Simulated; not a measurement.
# CsB6S8, r2SCAN: a self-consistent calculation at fixed positions

Program: an electronic-structure code (development build), plane waves with its own PAW datasets. The cell is a known structure type with other elements put in, at an estimated volume. It was generated, and needn't be a real material.

## Input

Lengths are in Å, energies in eV and positions fractional. Keys for the starting density, mixing and convergence are left out.

```yaml
crystal:
  lattice:
    - [6.385705, 0.0, 0.0]
    - [0.160255, 6.383696, 0.0]
    - [0.160255, 0.156276, 6.381784]
  atoms:
    - { symbol: Cs, position: [0.0, 0.0, 0.0] }
    - { symbol: B, position: [0.23479, 0.56589, 0.41741] }
    - { symbol: B, position: [0.41741, 0.23479, 0.56589] }
    - { symbol: B, position: [0.56589, 0.41741, 0.23479] }
    - { symbol: B, position: [0.76521, 0.43411, 0.58259] }
    - { symbol: B, position: [0.58259, 0.76521, 0.43411] }
    - { symbol: B, position: [0.43411, 0.58259, 0.76521] }
    - { symbol: S, position: [0.1233, 0.3907, 0.7365] }
    - { symbol: S, position: [0.7365, 0.1233, 0.3907] }
    - { symbol: S, position: [0.3907, 0.7365, 0.1233] }
    - { symbol: S, position: [0.8767, 0.6093, 0.2635] }
    - { symbol: S, position: [0.2635, 0.8767, 0.6093] }
    - { symbol: S, position: [0.6093, 0.2635, 0.8767] }
    - { symbol: S, position: [0.2512, 0.2512, 0.2512] }
    - { symbol: S, position: [0.7488, 0.7488, 0.7488] }
kpoints:
  mp_grid: { grid: [3, 3, 3], shift: [0.5, 0.5, 0.5] }
magnetization:
  spin_polarized: false
scf:
  occupations: { method: fermi_dirac }
  lower_state_search: "off"
hamiltonian:
  pseudopotentials: { kind: paw }
  xc: r2scan
basis:
  ecutwfc: 500
```

## Result

- Free energy: -13856.1104 eV per cell, -923.7407 eV per atom (its zero depends on the PAW datasets)
- Energy extrapolated to zero smearing: -13856.0408 eV per cell
- Valence electrons: 75
- k-points at the start of the run: 6
- Spin: not polarised

Electrons near each atom are the smooth valence density's integral over a sphere (radii in Å: Cs 1.40, B 1.15, S 1.32). The spheres may overlap, only waves up to 11 Å⁻¹ are summed, and the values aren't ionic charges.

| Atom | Electrons |
|---|---|
| Cs 1 | 6.82 |
| B 2 | 2.16 |
| B 3 | 2.16 |
| B 4 | 2.16 |
| B 5 | 2.16 |
| B 6 | 2.16 |
| B 7 | 2.16 |
| S 8 | 5.15 |
| S 9 | 5.15 |
| S 10 | 5.15 |
| S 11 | 5.15 |
| S 12 | 5.15 |
| S 13 | 5.15 |
| S 14 | 5.21 |
| S 15 | 5.21 |

Long-wave Fourier components of the smooth valence density, as its integral over the cell times exp(-iG·r), in electrons:

| h k l | d, Å | Re | Im |
|---|---|---|---|
| 0 1 0 | 6.382 | -2.77 | 0.00 |
| 1 0 0 | 6.382 | -2.77 | 0.00 |
| 0 0 1 | 6.382 | -2.77 | 0.00 |
| 0 1 1 | 4.569 | 2.67 | 0.00 |
| 1 1 0 | 4.569 | 2.67 | 0.00 |
| 1 0 1 | 4.569 | 2.67 | 0.00 |
| 1 -1 0 | 4.458 | 3.64 | 0.00 |
| 0 1 -1 | 4.458 | 3.64 | 0.00 |
| 1 0 -1 | 4.458 | 3.64 | 0.00 |
| 1 1 1 | 3.778 | 6.44 | 0.00 |
| 1 -1 1 | 3.655 | 5.76 | 0.00 |
| 1 1 -1 | 3.655 | 5.76 | 0.00 |
| 1 -1 -1 | 3.655 | 5.76 | 0.00 |
| 0 2 0 | 3.191 | -6.19 | 0.00 |

This state isn't known to be the ground state.
